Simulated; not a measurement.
# Ni3S4Cs2, a composed functional: a self-consistent calculation at fixed positions

Program: an electronic-structure code (development build), plane waves with its own PAW datasets. The cell is a known structure type with other elements put in, then strained and with its atoms displaced. It was generated, and needn't be a real material.

## Input

Lengths are in Å, energies in eV and positions fractional. Keys for the starting density, mixing and convergence are left out.

```yaml
crystal:
  lattice:
    - [-5.372004, 0.002098, 3.156444]
    - [5.361846, 0.00589, 3.13918]
    - [-0.002705, 6.714544, 3.156312]
  atoms:
    - { symbol: Ni, position: [0.000224, 0.99905, 0.003995] }
    - { symbol: S, position: [0.717786, 0.031454, 0.226382] }
    - { symbol: S, position: [0.284632, 0.965142, 0.760752] }
    - { symbol: S, position: [0.968884, 0.287706, 0.755403] }
    - { symbol: S, position: [0.05241, 0.714009, 0.233377] }
    - { symbol: Ni, position: [0.988512, 0.480569, 0.012636] }
    - { symbol: Ni, position: [0.509713, 0.007618, 0.999688] }
    - { symbol: Cs, position: [0.645847, 0.640874, 0.680834] }
    - { symbol: Cs, position: [0.35806, 0.345247, 0.308252] }
kpoints:
  mp_grid: { grid: [4, 4, 3], shift: [0.5, 0.0, 0.0] }
magnetization:
  spin_polarized: false
scf:
  occupations: { method: fermi_dirac, width: 0.1238 }
  lower_state_search: "off"
hamiltonian:
  pseudopotentials: { kind: paw }
  xc: { exchange: rpbe, correlation: lyp }
basis:
  ecutwfc: 420
```

## Result

- Free energy: -32519.2952 eV per cell, -3613.2550 eV per atom (its zero depends on the PAW datasets)
- Energy extrapolated to zero smearing: -32519.2136 eV per cell
- Valence electrons: 96
- k-points at the start of the run: 24
- Spin: not polarised

Electrons near each atom are the smooth valence density's integral over a sphere (radii in Å: Ni 1.38, S 1.32, Cs 1.40). The spheres may overlap, only waves up to 11 Å⁻¹ are summed, and the values aren't ionic charges.

| Atom | Electrons |
|---|---|
| Ni 1 | 17.62 |
| S 2 | 5.35 |
| S 3 | 5.24 |
| S 4 | 5.25 |
| S 5 | 5.28 |
| Ni 6 | 17.40 |
| Ni 7 | 17.44 |
| Cs 8 | 6.73 |
| Cs 9 | 6.73 |

Long-wave Fourier components of the smooth valence density, as its integral over the cell times exp(-iG·r), in electrons:

| h k l | d, Å | Re | Im |
|---|---|---|---|
| 0 0 1 | 6.710 | 46.9 | -1.80 |
| 1 -1 0 | 5.367 | -12.4 | 0.56 |
| 1 0 1 | 5.043 | 17.4 | 0.62 |
| 1 0 0 | 5.037 | 15.7 | 1.62 |
| 0 1 1 | 5.032 | 18.0 | -1.97 |
| 0 1 0 | 5.024 | 16.0 | -2.84 |
| 1 -1 -1 | 4.193 | -19.8 | 0.18 |
| 1 -1 1 | 4.190 | -19.6 | 2.09 |
| 1 0 2 | 3.458 | 18.2 | -0.55 |
| 0 1 2 | 3.455 | 17.8 | -0.34 |
| 1 0 -1 | 3.452 | 17.3 | 3.20 |
| 0 1 -1 | 3.447 | 17.7 | -2.92 |
| 0 0 2 | 3.355 | 25.2 | -4.26 |
| 1 1 1 | 3.148 | 4.01 | 0.06 |

This state isn't known to be the ground state.
